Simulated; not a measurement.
# Na2H6GeO6, r2SCAN: a self-consistent calculation at fixed positions

Program: an electronic-structure code (development build), plane waves with its own PAW datasets. The cell is a known structure type with other elements put in, then strained and with its atoms displaced. It was generated, and needn't be a real material.

## Input

Lengths are in Å, energies in eV and positions fractional. Keys for the starting density, mixing and convergence are left out.

```yaml
crystal:
  lattice:
    - [2.931414, 1.73865, 4.701893]
    - [-2.936848, 1.715892, 4.713576]
    - [-0.022426, -3.412879, 4.692608]
  atoms:
    - { symbol: Na, position: [0.335127, 0.327331, 0.334068] }
    - { symbol: Na, position: [0.670582, 0.663422, 0.67118] }
    - { symbol: H, position: [0.412493, 0.166147, 0.858967] }
    - { symbol: H, position: [0.859045, 0.412848, 0.169359] }
    - { symbol: H, position: [0.177485, 0.852026, 0.421461] }
    - { symbol: H, position: [0.576281, 0.828757, 0.146292] }
    - { symbol: H, position: [0.142657, 0.585842, 0.824622] }
    - { symbol: H, position: [0.824789, 0.138473, 0.588909] }
    - { symbol: Ge, position: [0.004682, 0.00173, 0.994965] }
    - { symbol: O, position: [0.366437, 0.081242, 0.795066] }
    - { symbol: O, position: [0.793708, 0.366076, 0.088355] }
    - { symbol: O, position: [0.079118, 0.787812, 0.375674] }
    - { symbol: O, position: [0.626094, 0.917901, 0.21447] }
    - { symbol: O, position: [0.210663, 0.642568, 0.910194] }
    - { symbol: O, position: [0.920321, 0.211656, 0.624912] }
kpoints:
  mp_grid: { grid: [4, 4, 4], shift: [0.0, 0.5, 0.5] }
magnetization:
  spin_polarized: false
scf:
  occupations: { method: fermi_dirac }
  lower_state_search: "off"
hamiltonian:
  pseudopotentials: { kind: paw }
  xc: r2scan
basis:
  ecutwfc: 500
```

## Result

- Free energy: -10791.2997 eV per cell, -719.4200 eV per atom (its zero depends on the PAW datasets)
- Energy extrapolated to zero smearing: -10791.2997 eV per cell
- Valence electrons: 74
- k-points at the start of the run: 32
- Spin: not polarised

Electrons near each atom are the smooth valence density's integral over a sphere (radii in Å: Na 1.40, H 0.66, Ge 1.40, O 0.95). The spheres may overlap, only waves up to 11 Å⁻¹ are summed, and the values aren't ionic charges.

| Atom | Electrons |
|---|---|
| Na 1 | 8.39 |
| Na 2 | 8.40 |
| H 3 | 1.17 |
| H 4 | 1.20 |
| H 5 | 0.99 |
| H 6 | 1.02 |
| H 7 | 0.98 |
| H 8 | 1.02 |
| Ge 9 | 13.09 |
| O 10 | 5.90 |
| O 11 | 5.90 |
| O 12 | 5.81 |
| O 13 | 5.82 |
| O 14 | 5.83 |
| O 15 | 5.83 |

Long-wave Fourier components of the smooth valence density, as its integral over the cell times exp(-iG·r), in electrons:

| h k l | d, Å | Re | Im |
|---|---|---|---|
| 0 0 1 | 4.820 | 8.45 | 0.47 |
| 1 0 0 | 4.806 | 9.03 | -0.43 |
| 0 1 0 | 4.789 | 9.26 | -0.08 |
| 1 1 1 | 4.703 | 24.5 | -0.26 |
| 1 1 0 | 4.166 | 6.24 | -1.06 |
| 0 1 1 | 4.141 | 5.83 | 0.12 |
| 1 0 1 | 4.109 | 6.34 | 0.25 |
| 1 0 -1 | 2.969 | 8.31 | -0.98 |
| 0 1 -1 | 2.949 | 10.1 | 0.04 |
| 1 -1 0 | 2.934 | 8.70 | -0.95 |
| 1 2 1 | 2.906 | 0.17 | 0.13 |
| 2 1 1 | 2.903 | 0.58 | -0.74 |
| 1 1 2 | 2.900 | 0.44 | 0.13 |
| 1 1 -1 | 2.531 | -2.54 | -1.45 |

This state isn't known to be the ground state.
